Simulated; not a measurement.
# CoBr2, PBE: a self-consistent calculation at fixed positions

Program: an electronic-structure code (development build), plane waves with its own PAW datasets. The cell matches entry 9009099 of the Crystallography Open Database, at 1.025 times its volume per atom.

## Input

Lengths are in Å, energies in eV and positions fractional. Keys for the starting density, mixing and convergence are left out.

```yaml
crystal:
  lattice:
    - [1.855091, 3.213108, 0.0]
    - [-1.855091, 3.213108, 0.0]
    - [0.0, 0.0, 6.170193]
  atoms:
    - { symbol: Co, position: [0.0, 0.0, 0.0] }
    - { symbol: Br, position: [0.33333, 0.33334, 0.25] }
    - { symbol: Br, position: [0.66667, 0.66666, 0.75] }
kpoints:
  mp_grid: { grid: [6, 6, 3], shift: [0.0, 0.0, 0.5] }
magnetization:
  spin_polarized: false
scf:
  occupations: { method: fermi_dirac }
  lower_state_search: "off"
hamiltonian:
  pseudopotentials: { kind: paw }
  xc: pbe
basis:
  ecutwfc: 420
```

## Result

- Free energy: -10692.6375 eV per cell, -3564.2125 eV per atom (its zero depends on the PAW datasets)
- Energy extrapolated to zero smearing: -10692.5472 eV per cell
- Valence electrons: 31
- k-points at the start of the run: 17
- Spin: not polarised

Electrons near each atom are the smooth valence density's integral over a sphere (radii in Å: Co 1.39, Br 1.40). The spheres may overlap, only waves up to 11 Å⁻¹ are summed, and the values aren't ionic charges.

| Atom | Electrons |
|---|---|
| Co 1 | 16.16 |
| Br 2 | 6.01 |
| Br 3 | 6.01 |

Long-wave Fourier components of the smooth valence density, as its integral over the cell times exp(-iG·r), in electrons:

| h k l | d, Å | Re | Im |
|---|---|---|---|
| 0 0 1 | 6.170 | 15.6 | 0.00 |
| 0 1 0 | 3.213 | 9.77 | 0.00 |
| 1 0 0 | 3.213 | 9.77 | 0.00 |
| 1 1 0 | 3.213 | 9.77 | 0.00 |
| 0 0 2 | 3.085 | 6.79 | 0.00 |
| 0 1 1 | 2.850 | 7.78 | 0.00 |
| 0 1 -1 | 2.850 | 16.6 | 0.00 |
| 1 0 1 | 2.850 | 7.78 | 0.00 |
| 1 0 -1 | 2.850 | 16.6 | 0.00 |
| 1 1 1 | 2.850 | 16.6 | 0.00 |
| 1 1 -1 | 2.850 | 7.78 | 0.00 |
| 0 1 2 | 2.225 | 11.7 | 0.00 |
| 0 1 -2 | 2.225 | 11.7 | 0.00 |
| 1 0 2 | 2.225 | 11.7 | 0.00 |

This state isn't known to be the ground state.
